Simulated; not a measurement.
# SO4Cr, PBE with spin-orbit coupling: a self-consistent calculation at fixed positions

Program: an electronic-structure code (development build), plane waves with its own PAW datasets. The cell is a known structure type with other elements put in, at an estimated volume. It was generated, and needn't be a real material.

## Input

Lengths are in Å, energies in eV and positions fractional. Keys for the starting density, mixing and convergence are left out.

```yaml
crystal:
  lattice:
    - [0.0, 3.51778479, 3.51778479]
    - [3.51778479, 0.0, 3.51778479]
    - [3.51778479, 3.51778479, 0.0]
  atoms:
    - { symbol: S, position: [0.0, 0.0, 0.0] }
    - { symbol: O, position: [0.88, 0.88, 0.88] }
    - { symbol: O, position: [0.88, 0.88, 0.36] }
    - { symbol: O, position: [0.36, 0.88, 0.88] }
    - { symbol: O, position: [0.88, 0.36, 0.88] }
    - { symbol: Cr, position: [0.75, 0.75, 0.75], spin: 3, spin_axis: [-0.91739, 0.29441, 0.26779] }
kpoints:
  mp_grid: { grid: [5, 5, 5], shift: [0.0, 0.0, 0.0] }
magnetization:
  noncollinear: true
  spin_orbit: true
scf:
  occupations: { method: methfessel_paxton, width: 0.0971 }
hamiltonian:
  pseudopotentials: { kind: paw_fr }
  xc: pbe
basis:
  ecutwfc: 420
```

## Result

- Free energy: -6539.1891 eV per cell, -1089.8649 eV per atom (its zero depends on the PAW datasets)
- Energy extrapolated to zero smearing: -6539.1894 eV per cell
- Valence electrons: 44
- k-points at the start of the run: 125
- Spin: spinor wavefunctions
- Total spin moment of the cell: about (-2.2, 0.7, 0.6) μB

Electrons near each atom are the smooth valence density's integral over a sphere (radii in Å: S 1.32, O 0.95, Cr 1.40). The spheres may overlap, only waves up to 11 Å⁻¹ are summed, and the values aren't ionic charges. The spin moments are the program's own, under a smooth weight round each atom that overlaps its neighbours', so an atom can show some of a neighbour's spin and they needn't add up to the total.

| Atom | Electrons | Spin moment (x, y, z), μB |
|---|---|---|
| S 1 | 10.57 | -0.21, 0.07, 0.06 |
| O 2 | 6.24 | -0.36, 0.12, 0.11 |
| O 3 | 6.24 | -0.36, 0.12, 0.11 |
| O 4 | 6.24 | -0.36, 0.12, 0.11 |
| O 5 | 6.24 | -0.36, 0.12, 0.11 |
| Cr 6 | 18.13 | -1.56, 0.50, 0.46 |

Long-wave Fourier components of the smooth valence density, as its integral over the cell times exp(-iG·r), in electrons:

| h k l | d, Å | Re | Im |
|---|---|---|---|
| 0 0 1 | 4.062 | 11.4 | 17.6 |
| 0 1 0 | 4.062 | 11.4 | 17.6 |
| 1 0 0 | 4.062 | 11.4 | 17.6 |
| 1 1 1 | 4.062 | 11.4 | -17.6 |
| 0 1 1 | 3.518 | -6.14 | 0.00 |
| 1 0 1 | 3.518 | -6.14 | 0.00 |
| 1 1 0 | 3.518 | -6.14 | 0.00 |
| 0 1 -1 | 2.487 | 9.85 | 0.00 |
| 1 0 -1 | 2.487 | 9.85 | 0.00 |
| 1 1 2 | 2.487 | 9.85 | 0.00 |
| 1 2 1 | 2.487 | 9.85 | 0.00 |
| 1 -1 0 | 2.487 | 9.85 | 0.00 |
| 2 1 1 | 2.487 | 9.85 | 0.00 |
| 0 1 2 | 2.121 | -3.51 | -2.38 |

This state isn't known to be the ground state.
